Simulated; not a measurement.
# Ag8Gd4In4, r2SCAN: a self-consistent calculation at fixed positions

Program: an electronic-structure code (development build), plane waves with its own PAW datasets. The cell is a slab in vacuum. It was generated, and needn't be a real material.

## Input

Lengths are in Å, energies in eV and positions fractional. Keys for the starting density, mixing and convergence are left out.

```yaml
crystal:
  lattice:
    - [4.990084, 0.0, 0.0]
    - [2.465187, 4.347599, 0.0]
    - [0.0, 0.0, 32.31960201]
  atoms:
    - { symbol: Ag, position: [0.446799, 0.475511, 0.3244552] }
    - { symbol: Ag, position: [0.808212, 0.789474, 0.45297534] }
    - { symbol: Ag, position: [0.174645, 0.100045, 0.57784601] }
    - { symbol: Ag, position: [0.479366, 0.461676, 0.70725091] }
    - { symbol: Ag, position: [0.77411, 0.798587, 0.26299829] }
    - { symbol: Ag, position: [0.130952, 0.134184, 0.38487812] }
    - { symbol: Ag, position: [0.468865, 0.46527, 0.51820127] }
    - { symbol: Ag, position: [0.83147, 0.793608, 0.64233032] }
    - { symbol: Gd, position: [0.124664, 0.123036, 0.29664906] }
    - { symbol: Gd, position: [0.506248, 0.417906, 0.41695504] }
    - { symbol: Gd, position: [0.820619, 0.78198, 0.54479904] }
    - { symbol: Gd, position: [0.167465, 0.10139, 0.67258213] }
    - { symbol: In, position: [0.809696, 0.783829, 0.35684126] }
    - { symbol: In, position: [0.157815, 0.113382, 0.48394517] }
    - { symbol: In, position: [0.481884, 0.47022, 0.61359981] }
    - { symbol: In, position: [0.849673, 0.790385, 0.73700171] }
kpoints:
  mp_grid: { grid: [4, 4, 1], shift: [0.5, 0.5, 0.0] }
magnetization:
  spin_polarized: false
scf:
  occupations: { method: fermi_dirac }
hamiltonian:
  pseudopotentials: { kind: paw }
  xc: r2scan
efield:
  axis: 3
  dipole_correction: true
basis:
  ecutwfc: 500
```

## Result

- Free energy: -120634.5129 eV per cell, -7539.6571 eV per atom (its zero depends on the PAW datasets)
- Energy extrapolated to zero smearing: -120634.1695 eV per cell
- Valence electrons: 276
- k-points at the start of the run: 8
- Spin: not polarised

Electrons near each atom are the smooth valence density's integral over a sphere (radii in Å: Ag 1.40, Gd 1.40, In 1.40). The spheres may overlap, only waves up to 11 Å⁻¹ are summed, and the values aren't ionic charges.

| Atom | Electrons |
|---|---|
| Ag 1 | 18.12 |
| Ag 2 | 18.11 |
| Ag 3 | 18.10 |
| Ag 4 | 18.06 |
| Ag 5 | 18.01 |
| Ag 6 | 18.16 |
| Ag 7 | 18.10 |
| Ag 8 | 18.12 |
| Gd 9 | 15.85 |
| Gd 10 | 15.84 |
| Gd 11 | 15.86 |
| Gd 12 | 15.84 |
| In 13 | 11.47 |
| In 14 | 11.43 |
| In 15 | 11.44 |
| In 16 | 11.32 |

Long-wave Fourier components of the smooth valence density, as its integral over the cell times exp(-iG·r), in electrons:

| h k l | d, Å | Re | Im |
|---|---|---|---|
| 0 0 1 | 32.320 | -173 | -5.07 |
| 0 0 2 | 16.160 | -5.09 | 0.79 |
| 0 0 3 | 10.773 | 59.5 | 5.42 |
| 0 0 4 | 8.080 | 2.04 | -3.63 |
| 0 0 5 | 6.464 | -35.9 | -0.26 |
| 0 0 6 | 5.387 | 1.55 | -3.91 |
| 0 0 7 | 4.617 | 22.9 | 11.6 |
| 0 1 0 | 4.348 | 3.61 | 14.5 |
| 1 0 0 | 4.341 | 1.14 | 7.24 |
| 1 1 0 | 4.315 | -5.41 | 8.72 |
| 0 1 1 | 4.309 | -5.62 | -7.46 |
| 0 1 -1 | 4.309 | 2.87 | 2.99 |
| 1 0 1 | 4.302 | 3.97 | -2.39 |
| 1 0 -1 | 4.302 | -2.08 | 5.77 |

This state isn't known to be the ground state.
